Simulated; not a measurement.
# MnBi2O6, r2SCAN: a self-consistent calculation at fixed positions

Program: an electronic-structure code (development build), plane waves with its own PAW datasets. The cell is disordered. It was generated, and needn't be a real material.

## Input

Lengths are in Å, energies in eV and positions fractional. Keys for the starting density, mixing and convergence are left out.

```yaml
crystal:
  lattice:
    - [5.824096, 0.964989, 0.395883]
    - [0.106215, 4.902717, 0.368058]
    - [-0.08107, 0.445355, 4.174375]
  atoms:
    - { symbol: Mn, position: [0.665946, 0.196175, 0.211387] }
    - { symbol: Bi, position: [0.185478, 0.120925, 0.132242] }
    - { symbol: Bi, position: [0.908336, 0.60879, 0.421854] }
    - { symbol: O, position: [0.899719, 0.12785, 0.72259] }
    - { symbol: O, position: [0.397801, 0.630818, 0.211985] }
    - { symbol: O, position: [0.071835, 0.756834, 0.873909] }
    - { symbol: O, position: [0.294461, 0.336016, 0.576992] }
    - { symbol: O, position: [0.714267, 0.847803, 0.862899] }
    - { symbol: O, position: [0.429213, 0.634235, 0.671517] }
kpoints:
  mp_grid: { grid: [3, 4, 4], shift: [0.0, 0.5, 0.5] }
magnetization:
  spin_polarized: false
scf:
  occupations: { method: fermi_dirac }
  lower_state_search: "off"
hamiltonian:
  pseudopotentials: { kind: paw }
  xc: r2scan
basis:
  ecutwfc: 500
```

## Result

- Free energy: -32113.9152 eV per cell, -3568.2128 eV per atom (its zero depends on the PAW datasets)
- Energy extrapolated to zero smearing: -32113.7825 eV per cell
- Valence electrons: 81
- k-points at the start of the run: 24
- Spin: not polarised

Electrons near each atom are the smooth valence density's integral over a sphere (radii in Å: Mn 1.40, Bi 1.40, O 0.95). The spheres may overlap, only waves up to 11 Å⁻¹ are summed, and the values aren't ionic charges.

| Atom | Electrons |
|---|---|
| Mn 1 | 13.86 |
| Bi 2 | 12.60 |
| Bi 3 | 12.62 |
| O 4 | 5.47 |
| O 5 | 5.37 |
| O 6 | 5.46 |
| O 7 | 5.46 |
| O 8 | 5.39 |
| O 9 | 5.25 |

Long-wave Fourier components of the smooth valence density, as its integral over the cell times exp(-iG·r), in electrons:

| h k l | d, Å | Re | Im |
|---|---|---|---|
| 1 0 0 | 5.807 | 5.53 | 2.16 |
| 0 1 0 | 4.758 | 0.75 | -3.38 |
| 0 0 1 | 4.128 | 1.12 | -9.59 |
| 1 1 0 | 4.057 | 3.04 | 6.99 |
| 0 1 1 | 3.421 | 2.60 | -2.72 |
| 1 0 1 | 3.417 | 0.34 | 2.50 |
| 1 -1 0 | 3.393 | 2.73 | 0.33 |
| 1 0 -1 | 3.315 | -3.66 | -6.48 |
| 1 1 1 | 3.172 | 5.26 | -2.38 |
| 2 0 0 | 2.904 | -6.74 | 1.12 |
| 0 1 -1 | 2.884 | 24.8 | -1.26 |
| 1 -1 -1 | 2.765 | 11.2 | -8.96 |
| 2 1 0 | 2.705 | -20.2 | -1.69 |
| 1 1 -1 | 2.677 | 6.84 | -1.14 |

This state isn't known to be the ground state.
